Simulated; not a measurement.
# IrMn3N, PBE0: a self-consistent calculation at fixed positions

Program: an electronic-structure code (development build), plane waves with its own PAW datasets. The cell matches entry 1009040 of the Crystallography Open Database, at 0.982 times its volume per atom.

## Input

Lengths are in Å, energies in eV and positions fractional. Keys for the starting density, mixing and convergence are left out.

```yaml
crystal:
  lattice:
    - [3.889574, 0.0, 0.0]
    - [0.0, 3.889574, 0.0]
    - [0.0, 0.0, 3.889574]
  atoms:
    - { symbol: Ir, position: [0.0, 0.0, 0.0], spin: 1.0 }
    - { symbol: Mn, position: [0.0, 0.5, 0.5], spin: 4.5 }
    - { symbol: Mn, position: [0.5, 0.0, 0.5], spin: 4.5 }
    - { symbol: Mn, position: [0.5, 0.5, 0.0], spin: 4.5 }
    - { symbol: "N", position: [0.5, 0.5, 0.5], spin: 0.0 }
kpoints:
  mp_grid: { grid: [3, 3, 3], shift: [0, 0, 0] }
magnetization:
  spin_polarized: true
scf:
  occupations: { method: fermi_dirac }
hamiltonian:
  pseudopotentials: { kind: paw }
  xc: pbe0
basis:
  ecutwfc: 420
```

## Result

The hybrid ran on the mesh above. Its free energy and density were then corrected to a 5×5×5 mesh, by adding the change that a PBE run showed between the two meshes.

- Free energy: -24014.1535 eV per cell, -4802.8307 eV per atom (its zero depends on the PAW datasets)
- Valence electrons: 67
- Spin: collinear
- Total spin moment of the cell: about 4.3 μB

Electrons near each atom are the smooth valence density's integral over a sphere (radii in Å: Ir 1.40, Mn 1.40, N 1.02). The spheres may overlap, only waves up to 11 Å⁻¹ are summed, and the values aren't ionic charges. The spin moments are the program's own, from other spheres that don't overlap.

| Atom | Electrons | Spin moment, μB |
|---|---|---|
| Ir 1 | 16.06 | 0.42 |
| Mn 2 | 14.98 | -3.23 |
| Mn 3 | 14.97 | 3.35 |
| Mn 4 | 14.97 | 3.35 |
| N 5 | 5.29 | -0.04 |

Long-wave Fourier components of the smooth valence density, as its integral over the cell times exp(-iG·r), in electrons:

| h k l | d, Å | Re | Im |
|---|---|---|---|
| 0 0 1 | 3.890 | -3.46 | 0.00 |
| 0 1 0 | 3.890 | -3.46 | 0.00 |
| 1 0 0 | 3.890 | -3.43 | 0.00 |
| 0 1 1 | 2.750 | 2.40 | 0.00 |
| 0 1 -1 | 2.750 | 2.40 | 0.00 |
| 1 0 1 | 2.750 | 2.44 | 0.00 |
| 1 0 -1 | 2.750 | 2.44 | 0.00 |
| 1 1 0 | 2.750 | 2.44 | 0.00 |
| 1 -1 0 | 2.750 | 2.44 | 0.00 |
| 1 1 1 | 2.246 | 29.4 | 0.00 |
| 1 1 -1 | 2.246 | 29.4 | 0.00 |
| 1 -1 1 | 2.246 | 29.4 | 0.00 |
| 1 -1 -1 | 2.246 | 29.4 | 0.00 |
| 0 0 2 | 1.945 | 29.2 | 0.00 |

This state isn't known to be the ground state.
